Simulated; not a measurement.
# Ba2Si2Zn2LiAl2C6Cl, PBE: a self-consistent calculation at fixed positions

Program: an electronic-structure code (development build), plane waves with its own PAW datasets. The cell is a stack of two films. It was generated, and needn't be a real material.

## Input

Lengths are in Å, energies in eV and positions fractional. Keys for the starting density, mixing and convergence are left out.

```yaml
crystal:
  lattice:
    - [8.650869, 0.032018, 0.109188]
    - [0.425289, -4.631433, -0.066474]
    - [0.108231, 0.135461, 8.651638]
  atoms:
    - { symbol: Ba, position: [0.841319, 0.940526, 0.101857] }
    - { symbol: Ba, position: [0.411662, 0.162807, 0.338845] }
    - { symbol: Si, position: [0.669128, 0.528728, 0.376454] }
    - { symbol: Si, position: [0.143189, 0.781514, 0.303711] }
    - { symbol: Zn, position: [0.096906, 0.29914, 0.147821] }
    - { symbol: Zn, position: [0.579778, 0.571996, 0.076053] }
    - { symbol: Li, position: [0.977069, 0.658708, 0.583602] }
    - { symbol: Al, position: [0.973064, 0.169372, 0.727822] }
    - { symbol: Al, position: [0.979005, 0.672851, 0.865896] }
    - { symbol: C, position: [0.100518, 0.302359, 0.576681] }
    - { symbol: C, position: [0.106767, 0.853204, 0.732419] }
    - { symbol: C, position: [0.108193, 0.352993, 0.854651] }
    - { symbol: C, position: [0.843692, 0.49177, 0.733931] }
    - { symbol: C, position: [0.840122, 0.984352, 0.846219] }
    - { symbol: C, position: [0.84232, 0.044403, 0.572787] }
    - { symbol: Cl, position: [0.478258, 0.659471, 0.577612] }
kpoints:
  mp_grid: { grid: [2, 4, 2], shift: [0.5, 0.0, 0.0] }
magnetization:
  spin_polarized: false
scf:
  occupations: { method: fermi_dirac }
  lower_state_search: "off"
hamiltonian:
  pseudopotentials: { kind: paw }
  xc: pbe
basis:
  ecutwfc: 420
```

## Result

- Free energy: -23642.7454 eV per cell, -1477.6716 eV per atom (its zero depends on the PAW datasets)
- Energy extrapolated to zero smearing: -23642.5606 eV per cell
- Valence electrons: 92
- k-points at the start of the run: 8
- Spin: not polarised

Electrons near each atom are the smooth valence density's integral over a sphere (radii in Å: Ba 1.40, Si 1.40, Zn 1.40, Li 1.40, Al 1.40, C 1.06, Cl 1.28). The spheres may overlap, only waves up to 11 Å⁻¹ are summed, and the values aren't ionic charges.

| Atom | Electrons |
|---|---|
| Ba 1 | 7.66 |
| Ba 2 | 7.41 |
| Si 3 | 2.90 |
| Si 4 | 2.90 |
| Zn 5 | 11.07 |
| Zn 6 | 10.96 |
| Li 7 | 3.99 |
| Al 8 | 4.97 |
| Al 9 | 4.10 |
| C 10 | 3.31 |
| C 11 | 3.58 |
| C 12 | 3.57 |
| C 13 | 3.56 |
| C 14 | 3.81 |
| C 15 | 3.23 |
| Cl 16 | 6.16 |

Long-wave Fourier components of the smooth valence density, as its integral over the cell times exp(-iG·r), in electrons:

| h k l | d, Å | Re | Im |
|---|---|---|---|
| 0 0 1 | 8.646 | 5.76 | -6.44 |
| 1 0 0 | 8.615 | 13.6 | 4.69 |
| 1 0 1 | 6.189 | 1.32 | 19.0 |
| 1 0 -1 | 6.020 | 10.5 | -5.03 |
| 0 1 0 | 4.631 | -7.08 | -2.73 |
| 0 0 2 | 4.323 | -1.75 | -19.7 |
| 2 0 0 | 4.308 | 15.3 | -8.99 |
| 1 1 0 | 4.238 | -1.89 | -8.56 |
| 0 1 -1 | 4.136 | 3.66 | -2.29 |
| 0 1 1 | 4.031 | -11.2 | -0.23 |
| 1 -1 0 | 3.937 | 19.4 | 11.7 |
| 1 0 2 | 3.908 | -6.62 | 1.82 |
| 2 0 1 | 3.899 | -9.15 | -11.7 |
| 1 1 -1 | 3.828 | 2.37 | -8.79 |

This state isn't known to be the ground state.
